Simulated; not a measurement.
# O2F4Sn4, r2SCAN: a self-consistent calculation at fixed positions

Program: an electronic-structure code (development build), plane waves with its own PAW datasets. The cell is strained, with displaced atoms. It was generated, and needn't be a real material.

## Input

Lengths are in Å, energies in eV and positions fractional. Keys for the starting density, mixing and convergence are left out.

```yaml
crystal:
  lattice:
    - [4.577856, 4.00901, 0.0358]
    - [4.578827, -4.010128, 0.061632]
    - [0.634262, 0.015991, -5.084537]
  atoms:
    - { symbol: O, position: [0.386402, 0.375954, 0.719409] }
    - { symbol: O, position: [0.627986, 0.618986, 0.302806] }
    - { symbol: F, position: [0.830916, 0.505985, 0.792778] }
    - { symbol: F, position: [0.522012, 0.167318, 0.169174] }
    - { symbol: F, position: [0.120231, 0.508117, 0.1943] }
    - { symbol: F, position: [0.485671, 0.853197, 0.777469] }
    - { symbol: Sn, position: [0.296793, 0.705745, 0.488947] }
    - { symbol: Sn, position: [0.749556, 0.31796, 0.494972] }
    - { symbol: Sn, position: [0.219162, 0.208839, 0.962817] }
    - { symbol: Sn, position: [0.793414, 0.784409, 0.00539] }
kpoints:
  mp_grid: { grid: [3, 3, 4], shift: [0.5, 0.5, 0.0] }
magnetization:
  spin_polarized: false
scf:
  occupations: { method: fermi_dirac, width: 0.026 }
  lower_state_search: "off"
hamiltonian:
  pseudopotentials: { kind: paw }
  xc: r2scan
basis:
  ecutwfc: 500
```

## Result

- Free energy: -28532.9940 eV per cell, -2853.2994 eV per atom (its zero depends on the PAW datasets)
- Energy extrapolated to zero smearing: -28532.9940 eV per cell
- Valence electrons: 96
- k-points at the start of the run: 19
- Spin: not polarised

Electrons near each atom are the smooth valence density's integral over a sphere (radii in Å: O 0.95, F 0.96, Sn 1.40). The spheres may overlap, only waves up to 11 Å⁻¹ are summed, and the values aren't ionic charges.

| Atom | Electrons |
|---|---|
| O 1 | 5.75 |
| O 2 | 5.76 |
| F 3 | 6.78 |
| F 4 | 6.70 |
| F 5 | 6.72 |
| F 6 | 6.72 |
| Sn 7 | 12.03 |
| Sn 8 | 12.10 |
| Sn 9 | 12.41 |
| Sn 10 | 12.21 |

Long-wave Fourier components of the smooth valence density, as the integral over the cell of the density times exp(-iG·r), in electrons:

| h k l | d, Å | Re | Im |
|---|---|---|---|
| 0 1 0 | 6.019 | -16.5 | 0.61 |
| 1 0 0 | 6.013 | -11.2 | 2.17 |
| 0 0 1 | 5.091 | 5.15 | 2.12 |
| 1 1 0 | 4.549 | -11.3 | -4.39 |
| 1 0 1 | 4.048 | 8.90 | -2.58 |
| 0 1 1 | 4.029 | 12.0 | -0.56 |
| 1 -1 0 | 4.010 | -2.43 | -2.40 |
| 0 1 -1 | 3.759 | 11.0 | -3.76 |
| 1 0 -1 | 3.741 | 6.19 | 1.30 |
| 1 1 1 | 3.601 | -27.6 | 4.41 |
| 1 1 -1 | 3.216 | -44.5 | 8.82 |
| 1 -1 1 | 3.160 | 25.2 | 0.02 |
| 1 -1 -1 | 3.140 | 23.9 | -6.89 |
| 0 2 0 | 3.009 | -19.6 | 0.77 |

This state isn't known to be the ground state.
